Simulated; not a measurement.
# Se6Lu2Er2, a composed functional: a self-consistent calculation at fixed positions

Program: an electronic-structure code (development build), plane waves with its own PAW datasets. The cell is a known structure type with other elements put in, at an estimated volume. It was generated, and needn't be a real material.

## Input

Lengths are in Å, energies in eV and positions fractional. Keys for the starting density, mixing and convergence are left out.

```yaml
crystal:
  lattice:
    - [3.99023879, 0.0, 0.0]
    - [1.99511889, -6.50514016, 0.0]
    - [0.0, 0.0, -9.83125351]
  atoms:
    - { symbol: Se, position: [0.088, 0.824, 0.75] }
    - { symbol: Se, position: [0.912, 0.176, 0.25] }
    - { symbol: Lu, position: [0.0, 0.0, 0.0] }
    - { symbol: Lu, position: [0.0, 0.0, 0.5] }
    - { symbol: Se, position: [0.35551, 0.28898, 0.9366] }
    - { symbol: Se, position: [0.64449, 0.71102, 0.4366] }
    - { symbol: Se, position: [0.64449, 0.71102, 0.0634] }
    - { symbol: Se, position: [0.35551, 0.28898, 0.5634] }
    - { symbol: Er, position: [0.74853, 0.50294, 0.75] }
    - { symbol: Er, position: [0.25147, 0.49706, 0.25] }
kpoints:
  mp_grid: { grid: [5, 3, 2], shift: [0.0, 0.0, 0.0] }
magnetization:
  spin_polarized: false
scf:
  occupations: { method: fermi_dirac, width: 0.1386 }
  lower_state_search: "off"
hamiltonian:
  pseudopotentials: { kind: paw }
  xc: { exchange: rpw86, correlation: pbe }
basis:
  ecutwfc: 420
```

## Result

- Free energy: -86945.2585 eV per cell, -8694.5258 eV per atom (its zero depends on the PAW datasets)
- Energy extrapolated to zero smearing: -86944.3249 eV per cell
- Valence electrons: 190
- k-points at the start of the run: 16
- Spin: not polarised

Electrons near each atom are the smooth valence density's integral over a sphere (radii in Å: Se 1.40, Lu 1.40, Er 1.40). The spheres may overlap, only waves up to 11 Å⁻¹ are summed, and the values aren't ionic charges.

| Atom | Electrons |
|---|---|
| Se 1 | 15.16 |
| Se 2 | 15.16 |
| Lu 3 | 22.86 |
| Lu 4 | 22.86 |
| Se 5 | 15.08 |
| Se 6 | 15.08 |
| Se 7 | 15.08 |
| Se 8 | 15.08 |
| Er 9 | 19.84 |
| Er 10 | 19.84 |

Long-wave Fourier components of the smooth valence density, as its integral over the cell times exp(-iG·r), in electrons:

| h k l | d, Å | Re | Im |
|---|---|---|---|
| 0 1 0 | 6.505 | 4.86 | 0.00 |
| 0 1 1 | 5.425 | -4.73 | 0.00 |
| 0 1 -1 | 5.425 | 4.73 | 0.00 |
| 0 0 2 | 4.916 | 16.6 | 0.00 |
| 0 1 2 | 3.922 | 52.5 | 0.00 |
| 0 1 -2 | 3.922 | 52.5 | 0.00 |
| 1 0 0 | 3.815 | 28.7 | 0.00 |
| 1 1 0 | 3.815 | 28.7 | 0.00 |
| 1 0 1 | 3.557 | -4.38 | 0.00 |
| 1 0 -1 | 3.557 | 4.38 | 0.00 |
| 1 1 1 | 3.557 | 4.38 | 0.00 |
| 1 1 -1 | 3.557 | -4.38 | 0.00 |
| 0 2 0 | 3.253 | 11.9 | 0.00 |
| 0 2 1 | 3.088 | -24.9 | 0.00 |

This state isn't known to be the ground state.
